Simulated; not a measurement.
# Ir3Hf, a composed functional: a self-consistent calculation at fixed positions

Program: an electronic-structure code (development build), plane waves with its own PAW datasets. The cell matches entry 1537853 of the Crystallography Open Database, at 1.042 times its volume per atom.

## Input

Lengths are in Å, energies in eV and positions fractional. Keys for the starting density, mixing and convergence are left out.

```yaml
crystal:
  lattice:
    - [3.98941083, 0.0, 0.0]
    - [0.0, 3.98941083, 0.0]
    - [0.0, 0.0, 3.98941083]
  atoms:
    - { symbol: Ir, position: [0.0, 0.5, 0.5] }
    - { symbol: Ir, position: [0.5, 0.0, 0.5] }
    - { symbol: Ir, position: [0.5, 0.5, 0.0] }
    - { symbol: Hf, position: [0.0, 0.0, 0.0] }
kpoints:
  mp_grid: { grid: [5, 5, 5], shift: [0.5, 0.5, 0.5] }
magnetization:
  spin_polarized: true
scf:
  occupations: { method: fermi_dirac }
hamiltonian:
  pseudopotentials: { kind: paw }
  xc:
    exchange: { pbe: { weight: 1.0, kappa: 0.537, mu: 0.1958 } }
    correlation: { pbe: 1.0 }
basis:
  ecutwfc: 420
```

## Result

- Free energy: -51347.9402 eV per cell, -12836.9851 eV per atom (its zero depends on the PAW datasets)
- Energy extrapolated to zero smearing: -51347.8750 eV per cell
- Valence electrons: 77
- k-points at the start of the run: 10
- Spin: collinear, with every site's spin moment under 0.01 μB

Electrons near each atom are the smooth valence density's integral over a sphere (radii in Å: Ir 1.40, Hf 1.40). The spheres may overlap, only waves up to 11 Å⁻¹ are summed, and the values aren't ionic charges.

| Atom | Electrons |
|---|---|
| Ir 1 | 16.05 |
| Ir 2 | 16.05 |
| Ir 3 | 16.05 |
| Hf 4 | 24.24 |

Long-wave Fourier components of the smooth valence density, as its integral over the cell times exp(-iG·r), in electrons:

| h k l | d, Å | Re | Im |
|---|---|---|---|
| 0 0 1 | 3.989 | 7.93 | 0.00 |
| 0 1 0 | 3.989 | 7.93 | 0.00 |
| 1 0 0 | 3.989 | 7.93 | 0.00 |
| 0 1 1 | 2.821 | 7.35 | 0.00 |
| 0 1 -1 | 2.821 | 7.35 | 0.00 |
| 1 0 1 | 2.821 | 7.35 | 0.00 |
| 1 0 -1 | 2.821 | 7.35 | 0.00 |
| 1 1 0 | 2.821 | 7.35 | 0.00 |
| 1 -1 0 | 2.821 | 7.35 | 0.00 |
| 1 1 1 | 2.303 | 35.4 | 0.00 |
| 1 1 -1 | 2.303 | 35.4 | 0.00 |
| 1 -1 1 | 2.303 | 35.4 | 0.00 |
| 1 -1 -1 | 2.303 | 35.4 | 0.00 |
| 0 0 2 | 1.995 | 28.9 | 0.00 |

This state isn't known to be the ground state.
